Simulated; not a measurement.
# Sc2O4Cu2, r2SCAN: a self-consistent calculation at fixed positions

Program: an electronic-structure code (development build), plane waves with its own PAW datasets. The cell matches entry 1539824 of the Crystallography Open Database, at 0.995 times its volume per atom.

## Input

Lengths are in Å, energies in eV and positions fractional. Keys for the starting density, mixing and convergence are left out.

```yaml
crystal:
  lattice:
    - [1.60494018, 0.92660776, 5.68637467]
    - [-3.20988036, 1.85321551, 11.37274935]
    - [0.0, -1.8532255, 5.68637467]
  atoms:
    - { symbol: Sc, position: [0.5, 0.25, 0.5] }
    - { symbol: Sc, position: [0.5, 0.75, 0.5] }
    - { symbol: O, position: [0.1052, 0.0526, 0.1052] }
    - { symbol: O, position: [0.1052, 0.5526, 0.1052] }
    - { symbol: O, position: [0.8948, 0.4474, 0.8948] }
    - { symbol: O, position: [0.8948, 0.9474, 0.8948] }
    - { symbol: Cu, position: [0.0, 0.0, 0.0] }
    - { symbol: Cu, position: [0.0, 0.5, 0.0] }
kpoints:
  mp_grid: { grid: [7, 4, 7], shift: [0.5, 0.0, 0.5] }
magnetization:
  spin_polarized: false
scf:
  occupations: { method: fermi_dirac }
hamiltonian:
  pseudopotentials: { kind: paw }
  xc: r2scan
basis:
  ecutwfc: 500
```

## Result

- Free energy: -19828.3136 eV per cell, -2478.5392 eV per atom (its zero depends on the PAW datasets)
- Energy extrapolated to zero smearing: -19828.3136 eV per cell
- Valence electrons: 84
- k-points at the start of the run: 60
- Spin: not polarised

Electrons near each atom are the smooth valence density's integral over a sphere (radii in Å: Sc 1.40, O 0.95, Cu 1.40). The spheres may overlap, only waves up to 11 Å⁻¹ are summed, and the values aren't ionic charges.

| Atom | Electrons |
|---|---|
| Sc 1 | 9.87 |
| Sc 2 | 9.87 |
| O 3 | 5.82 |
| O 4 | 5.82 |
| O 5 | 5.82 |
| O 6 | 5.82 |
| Cu 7 | 19.22 |
| Cu 8 | 19.22 |

Long-wave Fourier components of the smooth valence density, as its integral over the cell times exp(-iG·r), in electrons:

| h k l | d, Å | Re | Im |
|---|---|---|---|
| 1 2 1 | 5.686 | 7.86 | 0.00 |
| 2 4 2 | 2.843 | 28.7 | 0.00 |
| 0 2 0 | 2.744 | 29.7 | 0.00 |
| 1 0 0 | 2.744 | 29.7 | 0.00 |
| 0 0 1 | 2.744 | 29.7 | 0.00 |
| 1 0 1 | 2.643 | 42.5 | 0.00 |
| 0 2 1 | 2.643 | 42.5 | 0.00 |
| 1 2 0 | 2.643 | 42.5 | 0.00 |
| 1 4 1 | 2.329 | 22.3 | 0.00 |
| 2 2 1 | 2.329 | 22.3 | 0.00 |
| 1 2 2 | 2.329 | 22.3 | 0.00 |
| 2 2 2 | 2.155 | 1.83 | 0.00 |
| 2 4 1 | 2.155 | 1.83 | 0.00 |
| 1 4 2 | 2.155 | 1.83 | 0.00 |

This state isn't known to be the ground state.
